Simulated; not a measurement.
# Lu2Co4, r2SCAN: a self-consistent calculation at fixed positions

Program: an electronic-structure code (development build), plane waves with its own PAW datasets. The cell is strained, with displaced atoms. It was generated, and needn't be a real material.

## Input

Lengths are in Å, energies in eV and positions fractional. Keys for the starting density, mixing and convergence are left out.

```yaml
crystal:
  lattice:
    - [0.052387, 3.637371, 3.485728]
    - [3.803296, 0.037927, 3.500189]
    - [3.876453, 3.724989, -0.03523]
  atoms:
    - { symbol: Lu, position: [0.030992, 0.989931, 0.939346] }
    - { symbol: Lu, position: [0.346563, 0.233517, 0.227965] }
    - { symbol: Co, position: [0.600259, 0.635321, 0.65922] }
    - { symbol: Co, position: [0.135128, 0.689718, 0.538836] }
    - { symbol: Co, position: [0.581884, 0.716505, 0.100469] }
    - { symbol: Co, position: [0.657301, 0.120397, 0.565947] }
kpoints:
  mp_grid: { grid: [4, 4, 4], shift: [0.0, 0.0, 0.5] }
magnetization:
  spin_polarized: false
scf:
  occupations: { method: fermi_dirac }
  lower_state_search: "off"
hamiltonian:
  pseudopotentials: { kind: paw }
  xc: r2scan
basis:
  ecutwfc: 500
```

## Result

- Free energy: -50011.8155 eV per cell, -8335.3026 eV per atom (its zero depends on the PAW datasets)
- Energy extrapolated to zero smearing: -50011.6596 eV per cell
- Valence electrons: 118
- k-points at the start of the run: 32
- Spin: not polarised

Electrons near each atom are the smooth valence density's integral over a sphere (radii in Å: Lu 1.40, Co 1.39). The spheres may overlap, only waves up to 11 Å⁻¹ are summed, and the values aren't ionic charges.

| Atom | Electrons |
|---|---|
| Lu 1 | 23.00 |
| Lu 2 | 23.09 |
| Co 3 | 16.72 |
| Co 4 | 16.68 |
| Co 5 | 16.75 |
| Co 6 | 16.70 |

Long-wave Fourier components of the smooth valence density, as the integral over the cell of the density times exp(-iG·r), in electrons:

| h k l | d, Å | Re | Im |
|---|---|---|---|
| 0 0 1 | 4.295 | -1.90 | 0.49 |
| 1 1 1 | 4.238 | 9.05 | 1.17 |
| 0 1 0 | 4.188 | 14.8 | 9.79 |
| 1 0 0 | 4.163 | -14.5 | -3.59 |
| 0 1 1 | 3.812 | -3.07 | 2.01 |
| 1 0 1 | 3.660 | -8.86 | 9.58 |
| 1 1 0 | 3.510 | 7.84 | 5.54 |
| 1 1 2 | 2.686 | 25.1 | 23.0 |
| 1 -1 0 | 2.597 | 23.7 | -4.22 |
| 1 0 -1 | 2.589 | 24.0 | -15.9 |
| 1 2 1 | 2.575 | 26.7 | -11.1 |
| 0 1 -1 | 2.551 | 28.7 | -1.45 |
| 2 1 1 | 2.516 | 23.7 | -10.9 |
| 0 1 2 | 2.300 | 24.9 | 32.0 |

This state isn't known to be the ground state. Spin polarisation was switched off, and a magnetic state may lie much lower.
